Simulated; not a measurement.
# PaAs2, PBE: a self-consistent calculation at fixed positions

Program: an electronic-structure code (development build), plane waves with its own PAW datasets. The cell is a known structure type with other elements put in, at an estimated volume. It was generated, and needn't be a real material.

## Input

Lengths are in Å, energies in eV and positions fractional. Keys for the starting density, mixing and convergence are left out.

```yaml
crystal:
  lattice:
    - [0.0, 3.360293, 3.360293]
    - [3.360293, 0.0, 3.360293]
    - [3.360293, 3.360293, 0.0]
  atoms:
    - { symbol: Pa, position: [0.0, 0.0, 0.0] }
    - { symbol: As, position: [0.25, 0.25, 0.25] }
    - { symbol: As, position: [0.75, 0.75, 0.75] }
kpoints:
  mp_grid: { grid: [5, 5, 5], shift: [0.0, 0.0, 0.0] }
magnetization:
  spin_polarized: false
scf:
  occupations: { method: fermi_dirac }
  lower_state_search: "off"
hamiltonian:
  pseudopotentials: { kind: paw }
  xc: pbe
basis:
  ecutwfc: 420
```

## Result

- Free energy: -23361.8563 eV per cell, -7787.2854 eV per atom (its zero depends on the PAW datasets)
- Energy extrapolated to zero smearing: -23361.7925 eV per cell
- Valence electrons: 43
- k-points at the start of the run: 10
- Spin: not polarised

Electrons near each atom are the smooth valence density's integral over a sphere (radii in Å: Pa 1.40, As 1.40). The spheres may overlap, only waves up to 11 Å⁻¹ are summed, and the values aren't ionic charges.

| Atom | Electrons |
|---|---|
| Pa 1 | 9.75 |
| As 2 | 14.15 |
| As 3 | 14.15 |

Long-wave Fourier components of the smooth valence density, as its integral over the cell times exp(-iG·r), in electrons:

| h k l | d, Å | Re | Im |
|---|---|---|---|
| 0 0 1 | 3.880 | 6.79 | 0.00 |
| 0 1 0 | 3.880 | 6.79 | 0.00 |
| 1 0 0 | 3.880 | 6.79 | 0.00 |
| 1 1 1 | 3.880 | 6.79 | 0.00 |
| 0 1 1 | 3.360 | -16.0 | 0.00 |
| 1 0 1 | 3.360 | -16.0 | 0.00 |
| 1 1 0 | 3.360 | -16.0 | 0.00 |
| 0 1 -1 | 2.376 | 19.7 | 0.00 |
| 1 0 -1 | 2.376 | 19.7 | 0.00 |
| 1 1 2 | 2.376 | 19.7 | 0.00 |
| 1 2 1 | 2.376 | 19.7 | 0.00 |
| 1 -1 0 | 2.376 | 19.7 | 0.00 |
| 2 1 1 | 2.376 | 19.7 | 0.00 |
| 0 1 2 | 2.026 | 1.70 | 0.00 |

This state isn't known to be the ground state.
